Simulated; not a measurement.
# Y2Co4, PBE: a self-consistent calculation at fixed positions

Program: an electronic-structure code (development build), plane waves with its own PAW datasets. The cell is a known structure type with other elements put in, then strained and with its atoms displaced. It was generated, and needn't be a real material.

## Input

Lengths are in Å, energies in eV and positions fractional. Keys for the starting density, mixing and convergence are left out.

```yaml
crystal:
  lattice:
    - [-0.126632, 3.764464, 3.752311]
    - [3.66097, 0.123763, 3.501915]
    - [3.838967, 3.692065, -0.054233]
  atoms:
    - { symbol: "Y", position: [0.957909, 0.003715, 0.108266] }
    - { symbol: "Y", position: [0.241376, 0.296693, 0.223052] }
    - { symbol: Co, position: [0.581373, 0.668924, 0.605823] }
    - { symbol: Co, position: [0.170504, 0.596926, 0.543007] }
    - { symbol: Co, position: [0.634078, 0.575391, 0.145499] }
    - { symbol: Co, position: [0.600075, 0.08888, 0.621678] }
kpoints:
  mp_grid: { grid: [4, 5, 4], shift: [0.0, 0.0, 0.0] }
magnetization:
  spin_polarized: false
scf:
  occupations: { method: fermi_dirac }
  lower_state_search: "off"
hamiltonian:
  pseudopotentials: { kind: paw }
  xc: pbe
basis:
  ecutwfc: 420
```

## Result

- Free energy: -28200.6573 eV per cell, -4700.1095 eV per atom (its zero depends on the PAW datasets)
- Energy extrapolated to zero smearing: -28200.4869 eV per cell
- Valence electrons: 90
- k-points at the start of the run: 42
- Spin: not polarised

Electrons near each atom are the smooth valence density's integral over a sphere (radii in Å: Y 1.40, Co 1.39). The spheres may overlap, only waves up to 11 Å⁻¹ are summed, and the values aren't ionic charges.

| Atom | Electrons |
|---|---|
| Y 1 | 9.25 |
| Y 2 | 9.06 |
| Co 3 | 16.63 |
| Co 4 | 16.76 |
| Co 5 | 16.71 |
| Co 6 | 16.73 |

Long-wave Fourier components of the smooth valence density, as its integral over the cell times exp(-iG·r), in electrons:

| h k l | d, Å | Re | Im |
|---|---|---|---|
| 1 0 0 | 4.455 | -19.7 | 8.39 |
| 0 0 1 | 4.334 | -20.2 | -0.59 |
| 1 1 1 | 4.261 | -3.51 | -22.9 |
| 0 1 0 | 4.069 | -14.3 | 12.7 |
| 0 1 1 | 3.803 | -0.77 | -0.78 |
| 1 0 1 | 3.662 | 6.77 | -3.32 |
| 1 1 0 | 3.641 | -0.16 | 2.43 |
| 1 0 -1 | 2.745 | 10.8 | 14.5 |
| 1 1 2 | 2.661 | 0.97 | 7.84 |
| 2 1 1 | 2.655 | 8.01 | 0.29 |
| 1 -1 0 | 2.616 | 7.04 | 10.7 |
| 1 2 1 | 2.529 | 7.02 | 2.81 |
| 0 1 -1 | 2.514 | 6.78 | -14.7 |
| 1 -1 -1 | 2.332 | 25.8 | 6.97 |

This state isn't known to be the ground state.
